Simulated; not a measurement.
# Bi2O9SrTa2, r2SCAN: a self-consistent calculation at fixed positions

Program: an electronic-structure code (development build), plane waves with its own PAW datasets. The cell is strained, with displaced atoms. It was generated, and needn't be a real material.

## Input

Lengths are in Å, energies in eV and positions fractional. Keys for the starting density, mixing and convergence are left out.

```yaml
crystal:
  lattice:
    - [-2.08503401, 1.87117555, 12.77637959]
    - [1.87767115, -2.05354075, 12.77247513]
    - [2.10110626, 2.069613, -12.80486372]
  atoms:
    - { symbol: Bi, position: [0.17970348, 0.2009303, 0.97998546] }
    - { symbol: Bi, position: [0.80296272, 0.80610267, 0.01525101] }
    - { symbol: O, position: [0.511496, 0.46245141, 0.97907082] }
    - { symbol: O, position: [0.34319589, 0.34850984, 0.99608368] }
    - { symbol: O, position: [0.62630601, 0.61674268, 0.93482125] }
    - { symbol: Sr, position: [0.02070036, 0.98795778, 0.00378257] }
    - { symbol: O, position: [0.73626727, 0.23930556, 0.48047883] }
    - { symbol: O, position: [0.22826376, 0.7134897, 0.45084071] }
    - { symbol: O, position: [0.56526877, 0.07578278, 0.4874055] }
    - { symbol: O, position: [0.06704218, 0.60828863, 0.52879585] }
    - { symbol: O, position: [0.41259579, 0.92982801, 0.49488093] }
    - { symbol: O, position: [0.91549791, 0.37739574, 0.4514865] }
    - { symbol: Ta, position: [0.39510913, 0.39524641, 0.96421448] }
    - { symbol: Ta, position: [0.58891317, 0.6168659, 0.02507122] }
kpoints:
  mp_grid: { grid: [5, 5, 6], shift: [0.5, 0.5, 0.5] }
magnetization:
  spin_polarized: false
scf:
  occupations: { method: fermi_dirac }
  lower_state_search: "off"
hamiltonian:
  pseudopotentials: { kind: paw }
  xc: r2scan
basis:
  ecutwfc: 500
```

## Result

- Free energy: -53392.6001 eV per cell, -3813.7572 eV per atom (its zero depends on the PAW datasets)
- Energy extrapolated to zero smearing: -53392.5809 eV per cell
- Valence electrons: 120
- k-points at the start of the run: 75
- Spin: not polarised

Electrons near each atom are the smooth valence density's integral over a sphere (radii in Å: Bi 1.40, O 0.95, Sr 1.40, Ta 1.40). The spheres may overlap, only waves up to 11 Å⁻¹ are summed, and the values aren't ionic charges.

| Atom | Electrons |
|---|---|
| Bi 1 | 12.57 |
| Bi 2 | 12.45 |
| O 3 | 5.69 |
| O 4 | 5.91 |
| O 5 | 5.94 |
| Sr 6 | 8.01 |
| O 7 | 5.67 |
| O 8 | 5.69 |
| O 9 | 5.81 |
| O 10 | 5.80 |
| O 11 | 5.81 |
| O 12 | 5.82 |
| Ta 13 | 12.52 |
| Ta 14 | 12.40 |

Long-wave Fourier components of the smooth valence density, as the integral over the cell of the density times exp(-iG·r), in electrons:

| h k l | d, Å | Re | Im |
|---|---|---|---|
| 1 1 -1 | 12.772 | 0.66 | -0.93 |
| 2 2 -2 | 6.386 | 4.22 | 1.75 |
| 3 3 -3 | 4.257 | -21.8 | -1.52 |
| 1 0 -1 | 3.941 | -14.0 | 1.04 |
| 0 1 0 | 3.921 | -11.4 | -1.85 |
| 0 1 -1 | 3.903 | -14.6 | 1.99 |
| 1 0 0 | 3.886 | -11.5 | -1.45 |
| 2 1 -2 | 3.627 | -7.60 | -2.07 |
| 1 2 -2 | 3.596 | -2.37 | -1.15 |
| 1 2 -1 | 3.582 | 2.47 | -0.13 |
| 2 1 -1 | 3.557 | -3.33 | -0.94 |
| 4 4 -4 | 3.193 | -9.92 | -0.02 |
| 3 2 -3 | 3.164 | 24.8 | 1.33 |
| 2 3 -3 | 3.142 | 27.2 | -2.82 |

This state isn't known to be the ground state.
